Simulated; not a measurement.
# Mg2Al6, a composed functional: a self-consistent calculation at fixed positions

Program: an electronic-structure code (development build), plane waves with its own PAW datasets. The cell is a known structure type with other elements put in, at an estimated volume. It was generated, and needn't be a real material.

## Input

Lengths are in Å, energies in eV and positions fractional. Keys for the starting density, mixing and convergence are left out.

```yaml
crystal:
  lattice:
    - [5.032384, 0.0, 0.0]
    - [0.0, 5.032384, 0.0]
    - [0.0, 0.0, 5.032384]
  atoms:
    - { symbol: Mg, position: [0.0, 0.0, 0.0] }
    - { symbol: Mg, position: [0.5, 0.5, 0.5] }
    - { symbol: Al, position: [0.25, 0.0, 0.5] }
    - { symbol: Al, position: [0.5, 0.75, 0.0] }
    - { symbol: Al, position: [0.75, 0.0, 0.5] }
    - { symbol: Al, position: [0.5, 0.25, 0.0] }
    - { symbol: Al, position: [0.0, 0.5, 0.75] }
    - { symbol: Al, position: [0.0, 0.5, 0.25] }
kpoints:
  mp_grid: { grid: [4, 4, 4], shift: [0.5, 0.5, 0.5] }
magnetization:
  spin_polarized: false
scf:
  occupations: { method: gaussian, width: 0.1754 }
  lower_state_search: "off"
hamiltonian:
  pseudopotentials: { kind: paw }
  xc:
    exchange: { pbe: { weight: 1.0, kappa: 0.739, mu: 0.1683 } }
    correlation: pbesol
basis:
  ecutwfc: 420
```

## Result

- Free energy: -7024.2980 eV per cell, -878.0372 eV per atom (its zero depends on the PAW datasets)
- Energy extrapolated to zero smearing: -7024.2851 eV per cell
- Valence electrons: 38
- k-points at the start of the run: 4
- Spin: not polarised

Electrons near each atom are the smooth valence density's integral over a sphere (radii in Å: Mg 1.40, Al 1.40). The spheres may overlap, only waves up to 11 Å⁻¹ are summed, and the values aren't ionic charges.

| Atom | Electrons |
|---|---|
| Mg 1 | 9.31 |
| Mg 2 | 9.31 |
| Al 3 | 2.22 |
| Al 4 | 2.22 |
| Al 5 | 2.22 |
| Al 6 | 2.22 |
| Al 7 | 2.22 |
| Al 8 | 2.22 |

Long-wave Fourier components of the smooth valence density, as its integral over the cell times exp(-iG·r), in electrons:

| h k l | d, Å | Re | Im |
|---|---|---|---|
| 0 1 1 | 3.558 | 13.4 | 0.00 |
| 0 1 -1 | 3.558 | 13.4 | 0.00 |
| 1 0 1 | 3.558 | 13.4 | 0.00 |
| 1 0 -1 | 3.558 | 13.4 | 0.00 |
| 1 1 0 | 3.558 | 13.4 | 0.00 |
| 1 -1 0 | 3.558 | 13.4 | 0.00 |
| 0 0 2 | 2.516 | 13.5 | 0.00 |
| 0 2 0 | 2.516 | 13.5 | 0.00 |
| 2 0 0 | 2.516 | 13.5 | 0.00 |
| 0 1 2 | 2.251 | -0.14 | 0.00 |
| 0 1 -2 | 2.251 | -0.14 | 0.00 |
| 0 2 1 | 2.251 | 0.14 | 0.00 |
| 0 2 -1 | 2.251 | 0.14 | 0.00 |
| 1 0 2 | 2.251 | 0.14 | 0.00 |

This state isn't known to be the ground state.
